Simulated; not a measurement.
# Y2OP, a composed functional: a self-consistent calculation at fixed positions

Program: an electronic-structure code (development build), plane waves with its own PAW datasets. The cell is a known structure type with other elements put in, at an estimated volume. It was generated, and needn't be a real material.

## Input

Lengths are in Å, energies in eV and positions fractional. Keys for the starting density, mixing and convergence are left out.

```yaml
crystal:
  lattice:
    - [1.974535, 3.419994, 0.0]
    - [-1.974535, 3.419994, 0.0]
    - [0.0, -2.279996, 6.574279]
  atoms:
    - { symbol: "Y", position: [0.23728, 0.23728, 0.71184] }
    - { symbol: "Y", position: [0.76272, 0.76272, 0.28816] }
    - { symbol: O, position: [0.0, 0.0, 0.0] }
    - { symbol: P, position: [0.5, 0.5, 0.5] }
kpoints:
  mp_grid: { grid: [3, 3, 2], shift: [0, 0, 0] }
magnetization:
  spin_polarized: false
scf:
  occupations: { method: gaussian, width: 0.0214 }
hamiltonian:
  pseudopotentials: { kind: paw }
  xc:
    exchange: hjs_pbesol
    correlation: pbesol
    exx: { coeff: 0.225, omega: 0.202 }
basis:
  ecutwfc: 420
```

## Result

The hybrid ran on the mesh above. Its free energy and density were then corrected to a 5×5×3 mesh, by adding the change that a PBEsol run showed between the two meshes.

- Free energy: -8932.6858 eV per cell, -2233.1715 eV per atom (its zero depends on the PAW datasets)
- Valence electrons: 33
- k-points at the start of the run: 8
- Spin: not polarised

Electrons near each atom are the smooth valence density's integral over a sphere (radii in Å: Y 1.40, O 0.95, P 1.39). The spheres may overlap, only waves up to 11 Å⁻¹ are summed, and the values aren't ionic charges.

| Atom | Electrons |
|---|---|
| Y 1 | 8.82 |
| Y 2 | 8.82 |
| O 3 | 5.44 |
| P 4 | 4.93 |

Long-wave Fourier components of the smooth valence density, as its integral over the cell times exp(-iG·r), in electrons:

| h k l | d, Å | Re | Im |
|---|---|---|---|
| 0 0 1 | 6.574 | -2.75 | 0.00 |
| 1 1 -1 | 3.370 | 3.53 | 0.00 |
| 0 1 0 | 3.370 | 3.54 | 0.00 |
| 1 0 0 | 3.370 | 3.54 | 0.00 |
| 0 0 2 | 3.287 | -3.03 | 0.00 |
| 1 1 0 | 3.231 | -4.18 | 0.00 |
| 0 1 -1 | 3.231 | -4.18 | 0.00 |
| 1 0 -1 | 3.231 | -4.18 | 0.00 |
| 1 1 -2 | 2.810 | 15.0 | 0.00 |
| 0 1 1 | 2.810 | 15.0 | 0.00 |
| 1 0 1 | 2.810 | 15.0 | 0.00 |
| 0 1 -2 | 2.584 | 6.18 | 0.00 |
| 1 0 -2 | 2.584 | 6.18 | 0.00 |
| 1 1 1 | 2.584 | 6.18 | 0.00 |

This state isn't known to be the ground state.
